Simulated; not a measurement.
# I4S4Br, r2SCAN: a self-consistent calculation at fixed positions

Program: an electronic-structure code (development build), plane waves with its own PAW datasets. The cell is a crystal's, with a point defect. It was generated, and needn't be a real material.

## Input

Lengths are in Å, energies in eV and positions fractional. Keys for the starting density, mixing and convergence are left out.

```yaml
crystal:
  lattice:
    - [-0.0168, 4.144455, 0.038468]
    - [7.702056, -2.103126, -0.094591]
    - [-0.205287, 1.986521, -9.209231]
  atoms:
    - { symbol: I, position: [0.606387, 0.125086, 0.816047] }
    - { symbol: I, position: [0.326461, 0.881447, 0.194627] }
    - { symbol: S, position: [0.907497, 0.70485, 0.815645] }
    - { symbol: S, position: [0.082289, 0.329553, 0.168049] }
    - { symbol: I, position: [0.16684, 0.799544, 0.530213] }
    - { symbol: I, position: [0.867709, 0.236745, 0.444962] }
    - { symbol: S, position: [0.391704, 0.443537, 0.793564] }
    - { symbol: S, position: [0.678073, 0.541016, 0.174129] }
    - { symbol: Br, position: [0.418128, 0.499772, 0.556142] }
kpoints:
  mp_grid: { grid: [5, 3, 2], shift: [0.5, 0.5, 0.5] }
magnetization:
  spin_polarized: false
scf:
  occupations: { method: fermi_dirac, width: 0.0271 }
  lower_state_search: "off"
hamiltonian:
  pseudopotentials: { kind: paw }
  xc: r2scan
basis:
  ecutwfc: 500
```

## Result

- Free energy: -36522.0169 eV per cell, -4058.0019 eV per atom (its zero depends on the PAW datasets)
- Energy extrapolated to zero smearing: -36522.0103 eV per cell
- Valence electrons: 99
- k-points at the start of the run: 15
- Spin: not polarised

Electrons near each atom are the smooth valence density's integral over a sphere (radii in Å: I 1.40, S 1.32, Br 1.40). The spheres may overlap, only waves up to 11 Å⁻¹ are summed, and the values aren't ionic charges.

| Atom | Electrons |
|---|---|
| I 1 | 14.94 |
| I 2 | 14.94 |
| S 3 | 4.89 |
| S 4 | 4.87 |
| I 5 | 14.92 |
| I 6 | 14.97 |
| S 7 | 4.94 |
| S 8 | 4.83 |
| Br 9 | 6.07 |

Long-wave Fourier components of the smooth valence density, as its integral over the cell times exp(-iG·r), in electrons:

| h k l | d, Å | Re | Im |
|---|---|---|---|
| 0 0 1 | 9.229 | -15.7 | 0.03 |
| 0 1 0 | 7.693 | 8.45 | -1.12 |
| 0 1 -1 | 5.944 | -3.58 | 0.74 |
| 0 1 1 | 5.876 | 8.47 | -2.30 |
| 0 0 2 | 4.614 | -3.87 | 0.12 |
| 0 1 -2 | 3.978 | -25.3 | -3.74 |
| 0 1 2 | 3.937 | 14.8 | 4.97 |
| 1 -1 0 | 3.930 | -29.8 | -5.20 |
| 1 0 0 | 3.920 | -2.61 | -5.39 |
| 1 -1 1 | 3.906 | 10.2 | 0.19 |
| 1 0 1 | 3.886 | -24.4 | -3.48 |
| 0 2 0 | 3.847 | -15.9 | 6.41 |
| 0 2 -1 | 3.565 | -3.31 | -6.35 |
| 0 2 1 | 3.536 | 36.3 | -3.85 |

This state isn't known to be the ground state.
